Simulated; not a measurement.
# Mn12Sn, r2SCAN: a self-consistent calculation at fixed positions

Program: an electronic-structure code (development build), plane waves with its own PAW datasets. The system is an isolated atom, molecule or cluster in a periodic box.

## Input

Lengths are in Å, energies in eV and positions fractional. Keys for the starting density, mixing and convergence are left out.

```yaml
crystal:
  lattice:
    - [12.72516, 0.0, 0.0]
    - [0.0, 12.893945, 0.0]
    - [0.0, 0.0, 13.262064]
  atoms:
    - { symbol: Mn, position: [0.670549769, 0.521247048, 0.382751775] }
    - { symbol: Mn, position: [0.696683218, 0.556150863, 0.580381017] }
    - { symbol: Mn, position: [0.503984546, 0.657533791, 0.36084004] }
    - { symbol: Mn, position: [0.514824003, 0.700653722, 0.571366255] }
    - { symbol: Mn, position: [0.666630357, 0.360381138, 0.51769526] }
    - { symbol: Mn, position: [0.471705409, 0.458682277, 0.291037248] }
    - { symbol: Mn, position: [0.467690011, 0.299346278, 0.439968229] }
    - { symbol: Mn, position: [0.510489599, 0.533174881, 0.708962752] }
    - { symbol: Mn, position: [0.49315507, 0.32790176, 0.626506956] }
    - { symbol: Sn, position: [0.488954528, 0.501247065, 0.505369434] }
    - { symbol: Mn, position: [0.330439311, 0.638321181, 0.495902273] }
    - { symbol: Mn, position: [0.303316782, 0.437434322, 0.42731507] }
    - { symbol: Mn, position: [0.330507486, 0.471696278, 0.633968295] }
kpoints:
  mp_grid: { grid: [1, 1, 1], shift: [0.0, 0.0, 0.0] }
magnetization:
  spin_polarized: false
scf:
  occupations: { method: fermi_dirac }
  lower_state_search: "off"
hamiltonian:
  pseudopotentials: { kind: paw }
  xc: r2scan
basis:
  ecutwfc: 500
```

## Result

- Free energy: -52828.8329 eV per cell, -4063.7564 eV per atom (its zero depends on the PAW datasets)
- Energy extrapolated to zero smearing: -52827.9444 eV per cell
- Valence electrons: 194
- k-points at the start of the run: 1
- Spin: not polarised

Electrons near each atom are the smooth valence density's integral over a sphere (radii in Å: Mn 1.40, Sn 1.40). The spheres may overlap, only waves up to 11 Å⁻¹ are summed, and the values aren't ionic charges.

| Atom | Electrons |
|---|---|
| Mn 1 | 13.99 |
| Mn 2 | 13.96 |
| Mn 3 | 13.98 |
| Mn 4 | 13.99 |
| Mn 5 | 14.01 |
| Mn 6 | 13.93 |
| Mn 7 | 14.05 |
| Mn 8 | 14.00 |
| Mn 9 | 14.08 |
| Sn 10 | 12.38 |
| Mn 11 | 14.03 |
| Mn 12 | 14.02 |
| Mn 13 | 14.06 |

Long-wave Fourier components of the smooth valence density, as its integral over the cell times exp(-iG·r), in electrons:

| h k l | d, Å | Re | Im |
|---|---|---|---|
| 0 0 1 | 13.262 | -143 | 3.61 |
| 0 1 0 | 12.894 | -141 | -2.58 |
| 1 0 0 | 12.725 | -139 | -4.53 |
| 0 1 1 | 9.245 | 101 | 0.45 |
| 0 1 -1 | 9.245 | 99.3 | 4.64 |
| 1 0 1 | 9.182 | 97.1 | 0.25 |
| 1 0 -1 | 9.182 | 98.3 | 4.80 |
| 1 1 0 | 9.057 | 95.0 | 4.53 |
| 1 -1 0 | 9.057 | 95.7 | 1.11 |
| 1 1 1 | 7.479 | -68.9 | -0.93 |
| 1 1 -1 | 7.479 | -62.7 | -5.02 |
| 1 -1 1 | 7.479 | -59.5 | 0.78 |
| 1 -1 -1 | 7.479 | -60.1 | 0.94 |
| 0 0 2 | 6.631 | 47.3 | -5.45 |

This state isn't known to be the ground state.
